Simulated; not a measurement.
# ZrS2Cu2, r2SCAN: a self-consistent calculation at fixed positions

Program: an electronic-structure code (development build), plane waves with its own PAW datasets. The cell is a known structure type with other elements put in, at an estimated volume. It was generated, and needn't be a real material.

## Input

Lengths are in Å, energies in eV and positions fractional. Keys for the starting density, mixing and convergence are left out.

```yaml
crystal:
  lattice:
    - [0.0, 3.602802, 0.0]
    - [3.602802, 0.0, 0.0]
    - [1.801401, 1.801401, -5.879299]
  atoms:
    - { symbol: Zr, position: [0.0, 0.0, 0.0] }
    - { symbol: S, position: [0.3614, 0.3614, 0.2772] }
    - { symbol: S, position: [0.6386, 0.6386, 0.7228] }
    - { symbol: Cu, position: [0.75, 0.25, 0.5] }
    - { symbol: Cu, position: [0.25, 0.75, 0.5] }
kpoints:
  mp_grid: { grid: [5, 5, 3], shift: [0.5, 0.5, 0.0] }
magnetization:
  spin_polarized: false
scf:
  occupations: { method: fermi_dirac }
  lower_state_search: "off"
hamiltonian:
  pseudopotentials: { kind: paw }
  xc: r2scan
basis:
  ecutwfc: 500
```

## Result

- Free energy: -19270.7709 eV per cell, -3854.1542 eV per atom (its zero depends on the PAW datasets)
- Energy extrapolated to zero smearing: -19270.7380 eV per cell
- Valence electrons: 62
- k-points at the start of the run: 24
- Spin: not polarised

Electrons near each atom are the smooth valence density's integral over a sphere (radii in Å: Zr 1.40, S 1.32, Cu 1.40). The spheres may overlap, only waves up to 11 Å⁻¹ are summed, and the values aren't ionic charges.

| Atom | Electrons |
|---|---|
| Zr 1 | 9.73 |
| S 2 | 5.73 |
| S 3 | 5.73 |
| Cu 4 | 19.31 |
| Cu 5 | 19.31 |

Long-wave Fourier components of the smooth valence density, as its integral over the cell times exp(-iG·r), in electrons:

| h k l | d, Å | Re | Im |
|---|---|---|---|
| 0 0 1 | 5.879 | -27.1 | 0.00 |
| 0 1 0 | 3.445 | 2.57 | 0.00 |
| 0 1 1 | 3.445 | 2.57 | 0.00 |
| 1 0 0 | 3.445 | 2.57 | 0.00 |
| 1 0 1 | 3.445 | 2.57 | 0.00 |
| 0 0 2 | 2.940 | 30.0 | 0.00 |
| 0 1 2 | 2.652 | 8.56 | 0.00 |
| 0 1 -1 | 2.652 | 8.56 | 0.00 |
| 1 0 2 | 2.652 | 8.56 | 0.00 |
| 1 0 -1 | 2.652 | 8.56 | 0.00 |
| 1 1 1 | 2.548 | -18.4 | 0.00 |
| 1 -1 0 | 2.548 | -18.4 | 0.00 |
| 1 1 0 | 2.338 | 29.2 | 0.00 |
| 1 1 2 | 2.338 | 29.2 | 0.00 |

This state isn't known to be the ground state.
